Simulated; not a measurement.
# B2S6Ta2, r2SCAN: a self-consistent calculation at fixed positions

Program: an electronic-structure code (development build), plane waves with its own PAW datasets. The cell is a known structure type with other elements put in, at an estimated volume. It was generated, and needn't be a real material.

## Input

Lengths are in Å, energies in eV and positions fractional. Keys for the starting density, mixing and convergence are left out.

```yaml
crystal:
  lattice:
    - [6.244757, 0.0, 0.0]
    - [-3.122378, 5.408118, 0.0]
    - [0.0, 0.0, 5.239539]
  atoms:
    - { symbol: B, position: [0.3333, 0.6667, 0.75] }
    - { symbol: B, position: [0.6666, 0.3333, 0.25] }
    - { symbol: S, position: [0.1686, 0.3372, 0.25] }
    - { symbol: S, position: [0.8314, 0.1686, 0.75] }
    - { symbol: S, position: [0.6628, 0.8314, 0.25] }
    - { symbol: S, position: [0.8314, 0.6628, 0.75] }
    - { symbol: S, position: [0.1686, 0.8314, 0.25] }
    - { symbol: S, position: [0.3372, 0.1686, 0.75] }
    - { symbol: Ta, position: [0.0, 0.0, 0.0] }
    - { symbol: Ta, position: [0.0, 0.0, 0.5] }
kpoints:
  mp_grid: { grid: [4, 4, 4], shift: [0.0, 0.0, 0.0] }
magnetization:
  spin_polarized: false
scf:
  occupations: { method: fermi_dirac }
  lower_state_search: "off"
hamiltonian:
  pseudopotentials: { kind: paw }
  xc: r2scan
basis:
  ecutwfc: 500
```

## Result

- Free energy: -25628.1866 eV per cell, -2562.8187 eV per atom (its zero depends on the PAW datasets)
- Energy extrapolated to zero smearing: -25628.1364 eV per cell
- Valence electrons: 68
- k-points at the start of the run: 21
- Spin: not polarised

Electrons near each atom are the smooth valence density's integral over a sphere (radii in Å: B 1.15, S 1.32, Ta 1.40). The spheres may overlap, only waves up to 11 Å⁻¹ are summed, and the values aren't ionic charges.

| Atom | Electrons |
|---|---|
| B 1 | 1.76 |
| B 2 | 1.76 |
| S 3 | 5.66 |
| S 4 | 5.66 |
| S 5 | 5.66 |
| S 6 | 5.66 |
| S 7 | 5.66 |
| S 8 | 5.66 |
| Ta 9 | 12.43 |
| Ta 10 | 12.43 |

Long-wave Fourier components of the smooth valence density, as its integral over the cell times exp(-iG·r), in electrons:

| h k l | d, Å | Re | Im |
|---|---|---|---|
| 1 0 0 | 5.408 | 22.7 | 0.00 |
| 1 -1 0 | 5.408 | 22.7 | 0.00 |
| 0 1 0 | 5.408 | 22.7 | 0.00 |
| 1 0 1 | 3.763 | -3.74 | 0.00 |
| 1 0 -1 | 3.763 | 3.74 | 0.00 |
| 1 -1 1 | 3.763 | 3.74 | 0.00 |
| 1 -1 -1 | 3.763 | -3.74 | 0.00 |
| 0 1 1 | 3.763 | 3.74 | 0.00 |
| 0 1 -1 | 3.763 | -3.74 | 0.00 |
| 2 -1 0 | 3.122 | 10.4 | 0.00 |
| 1 1 0 | 3.122 | 10.4 | 0.00 |
| 1 -2 0 | 3.122 | 10.4 | 0.00 |
| 2 0 0 | 2.704 | 4.37 | 0.00 |
| 2 -2 0 | 2.704 | 4.37 | 0.00 |

This state isn't known to be the ground state.
